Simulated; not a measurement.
# O4Te2Zr, PBE: a self-consistent calculation at fixed positions

Program: an electronic-structure code (development build), plane waves with its own PAW datasets. The cell is a known structure type with other elements put in, at an estimated volume. It was generated, and needn't be a real material.

## Input

Lengths are in Å, energies in eV and positions fractional. Keys for the starting density, mixing and convergence are left out.

```yaml
crystal:
  lattice:
    - [0.0, 4.082805, 0.0]
    - [4.082805, 0.0, 0.0]
    - [2.041403, 2.041403, -6.59687]
  atoms:
    - { symbol: O, position: [0.172, 0.172, 0.656] }
    - { symbol: O, position: [0.828, 0.828, 0.344] }
    - { symbol: Te, position: [0.3524, 0.3524, 0.2952] }
    - { symbol: Te, position: [0.6476, 0.6476, 0.7048] }
    - { symbol: Zr, position: [0.0, 0.0, 0.0] }
    - { symbol: O, position: [0.5, 0.0, 0.0] }
    - { symbol: O, position: [0.0, 0.5, 0.0] }
kpoints:
  mp_grid: { grid: [5, 5, 3], shift: [0.5, 0.5, 0.0] }
magnetization:
  spin_polarized: false
scf:
  occupations: { method: fermi_dirac }
  lower_state_search: "off"
hamiltonian:
  pseudopotentials: { kind: paw }
  xc: pbe
basis:
  ecutwfc: 420
```

## Result

- Free energy: -20411.1106 eV per cell, -2915.8729 eV per atom (its zero depends on the PAW datasets)
- Energy extrapolated to zero smearing: -20411.0574 eV per cell
- Valence electrons: 68
- k-points at the start of the run: 24
- Spin: not polarised

Electrons near each atom are the smooth valence density's integral over a sphere (radii in Å: O 0.95, Te 1.40, Zr 1.40). The spheres may overlap, only waves up to 11 Å⁻¹ are summed, and the values aren't ionic charges.

| Atom | Electrons |
|---|---|
| O 1 | 5.45 |
| O 2 | 5.45 |
| Te 3 | 13.71 |
| Te 4 | 13.71 |
| Zr 5 | 10.42 |
| O 6 | 5.71 |
| O 7 | 5.71 |

Long-wave Fourier components of the smooth valence density, as its integral over the cell times exp(-iG·r), in electrons:

| h k l | d, Å | Re | Im |
|---|---|---|---|
| 0 0 1 | 6.597 | 7.17 | 0.00 |
| 0 1 0 | 3.900 | -1.17 | 0.00 |
| 1 0 0 | 3.900 | -1.17 | 0.00 |
| 0 1 1 | 3.900 | -1.17 | 0.00 |
| 1 0 1 | 3.900 | -1.17 | 0.00 |
| 0 0 2 | 3.298 | -4.70 | 0.00 |
| 0 1 2 | 2.992 | 14.4 | 0.00 |
| 0 1 -1 | 2.992 | 14.4 | 0.00 |
| 1 0 2 | 2.992 | 14.4 | 0.00 |
| 1 0 -1 | 2.992 | 14.4 | 0.00 |
| 1 1 1 | 2.887 | 23.2 | 0.00 |
| 1 -1 0 | 2.887 | 23.2 | 0.00 |
| 1 1 0 | 2.645 | -12.3 | 0.00 |
| 1 1 2 | 2.645 | -12.3 | 0.00 |

This state isn't known to be the ground state.
